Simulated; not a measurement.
# Y4Sc4, r2SCAN: a self-consistent calculation at fixed positions

Program: an electronic-structure code (development build), plane waves with its own PAW datasets. The cell is a known structure type with other elements put in, at an estimated volume. It was generated, and needn't be a real material.

## Input

Lengths are in Å, energies in eV and positions fractional. Keys for the starting density, mixing and convergence are left out.

```yaml
crystal:
  lattice:
    - [7.704785, 0.0, 0.0]
    - [0.0, 4.440265, 0.0]
    - [0.0, 0.0, 5.937939]
  atoms:
    - { symbol: "Y", position: [0.1798, 0.25, 0.1325] }
    - { symbol: "Y", position: [0.3202, 0.75, 0.6325] }
    - { symbol: "Y", position: [0.6798, 0.25, 0.3675] }
    - { symbol: "Y", position: [0.8202, 0.75, 0.8675] }
    - { symbol: Sc, position: [0.0357, 0.25, 0.6233] }
    - { symbol: Sc, position: [0.4643, 0.75, 0.1233] }
    - { symbol: Sc, position: [0.5357, 0.25, 0.8767] }
    - { symbol: Sc, position: [0.9643, 0.75, 0.3767] }
kpoints:
  mp_grid: { grid: [3, 4, 3], shift: [0.5, 0.5, 0.0] }
magnetization:
  spin_polarized: false
scf:
  occupations: { method: fermi_dirac }
  lower_state_search: "off"
hamiltonian:
  pseudopotentials: { kind: paw }
  xc: r2scan
basis:
  ecutwfc: 500
```

## Result

- Free energy: -23997.4338 eV per cell, -2999.6792 eV per atom (its zero depends on the PAW datasets)
- Energy extrapolated to zero smearing: -23997.2163 eV per cell
- Valence electrons: 88
- k-points at the start of the run: 8
- Spin: not polarised

Electrons near each atom are the smooth valence density's integral over a sphere (radii in Å: Y 1.40, Sc 1.40). The spheres may overlap, only waves up to 11 Å⁻¹ are summed, and the values aren't ionic charges.

| Atom | Electrons |
|---|---|
| Y 1 | 8.94 |
| Y 2 | 8.94 |
| Y 3 | 8.94 |
| Y 4 | 8.94 |
| Sc 5 | 9.77 |
| Sc 6 | 9.77 |
| Sc 7 | 9.77 |
| Sc 8 | 9.77 |

Long-wave Fourier components of the smooth valence density, as its integral over the cell times exp(-iG·r), in electrons:

| h k l | d, Å | Re | Im |
|---|---|---|---|
| 1 0 1 | 4.703 | -14.9 | 0.00 |
| 1 0 -1 | 4.703 | -14.9 | 0.00 |
| 2 0 0 | 3.852 | 10.2 | 0.00 |
| 0 1 1 | 3.556 | 1.47 | 0.00 |
| 0 1 -1 | 3.556 | -1.47 | 0.00 |
| 2 0 1 | 3.232 | -4.95 | 0.00 |
| 2 0 -1 | 3.232 | 4.95 | 0.00 |
| 1 1 1 | 3.229 | -9.48 | 0.00 |
| 1 1 -1 | 3.229 | -9.48 | 0.00 |
| 1 -1 1 | 3.229 | 9.48 | 0.00 |
| 1 -1 -1 | 3.229 | 9.48 | 0.00 |
| 0 0 2 | 2.969 | -1.27 | 0.00 |
| 2 1 0 | 2.910 | -25.8 | 0.00 |
| 2 -1 0 | 2.910 | 25.8 | 0.00 |

This state isn't known to be the ground state.
